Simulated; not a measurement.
# Ba2Zn2Se2F2, r2SCAN: a self-consistent calculation at fixed positions

Program: an electronic-structure code (development build), plane waves with its own PAW datasets. The cell is a known structure type with other elements put in, at an estimated volume. It was generated, and needn't be a real material.

## Input

Lengths are in Å, energies in eV and positions fractional. Keys for the starting density, mixing and convergence are left out.

```yaml
crystal:
  lattice:
    - [4.319114, 0.0, 0.0]
    - [0.0, 4.319114, 0.0]
    - [0.0, 0.0, 9.827809]
  atoms:
    - { symbol: Ba, position: [0.25, 0.25, 0.33177] }
    - { symbol: Ba, position: [0.75, 0.75, 0.66823] }
    - { symbol: Zn, position: [0.25, 0.75, 0.0] }
    - { symbol: Zn, position: [0.75, 0.25, 0.0] }
    - { symbol: Se, position: [0.75, 0.75, 0.1491] }
    - { symbol: Se, position: [0.25, 0.25, 0.8509] }
    - { symbol: F, position: [0.25, 0.75, 0.5] }
    - { symbol: F, position: [0.75, 0.25, 0.5] }
kpoints:
  mp_grid: { grid: [4, 4, 2], shift: [0.5, 0.5, 0.0] }
magnetization:
  spin_polarized: false
scf:
  occupations: { method: fermi_dirac }
  lower_state_search: "off"
hamiltonian:
  pseudopotentials: { kind: paw }
  xc: r2scan
basis:
  ecutwfc: 500
```

## Result

- Free energy: -31165.9801 eV per cell, -3895.7475 eV per atom (its zero depends on the PAW datasets)
- Energy extrapolated to zero smearing: -31165.8900 eV per cell
- Valence electrons: 90
- k-points at the start of the run: 6
- Spin: not polarised

Electrons near each atom are the smooth valence density's integral over a sphere (radii in Å: Ba 1.40, Zn 1.40, Se 1.40, F 0.96). The spheres may overlap, only waves up to 11 Å⁻¹ are summed, and the values aren't ionic charges.

| Atom | Electrons |
|---|---|
| Ba 1 | 7.30 |
| Ba 2 | 7.30 |
| Zn 3 | 11.24 |
| Zn 4 | 11.24 |
| Se 5 | 15.12 |
| Se 6 | 15.12 |
| F 7 | 6.72 |
| F 8 | 6.72 |

Long-wave Fourier components of the smooth valence density, as its integral over the cell times exp(-iG·r), in electrons:

| h k l | d, Å | Re | Im |
|---|---|---|---|
| 0 0 1 | 9.828 | 18.8 | 0.00 |
| 0 0 2 | 4.914 | 18.9 | 0.00 |
| 0 1 1 | 3.954 | 11.6 | 0.00 |
| 0 1 -1 | 3.954 | -11.6 | 0.00 |
| 1 0 1 | 3.954 | 11.6 | 0.00 |
| 1 0 -1 | 3.954 | -11.6 | 0.00 |
| 0 0 3 | 3.276 | -7.92 | 0.00 |
| 0 1 2 | 3.244 | 28.6 | 0.00 |
| 0 1 -2 | 3.244 | -28.6 | 0.00 |
| 1 0 2 | 3.244 | 28.6 | 0.00 |
| 1 0 -2 | 3.244 | -28.6 | 0.00 |
| 1 1 0 | 3.054 | -0.79 | 0.00 |
| 1 -1 0 | 3.054 | 0.79 | 0.00 |
| 1 1 1 | 2.917 | -3.75 | 0.00 |

This state isn't known to be the ground state.
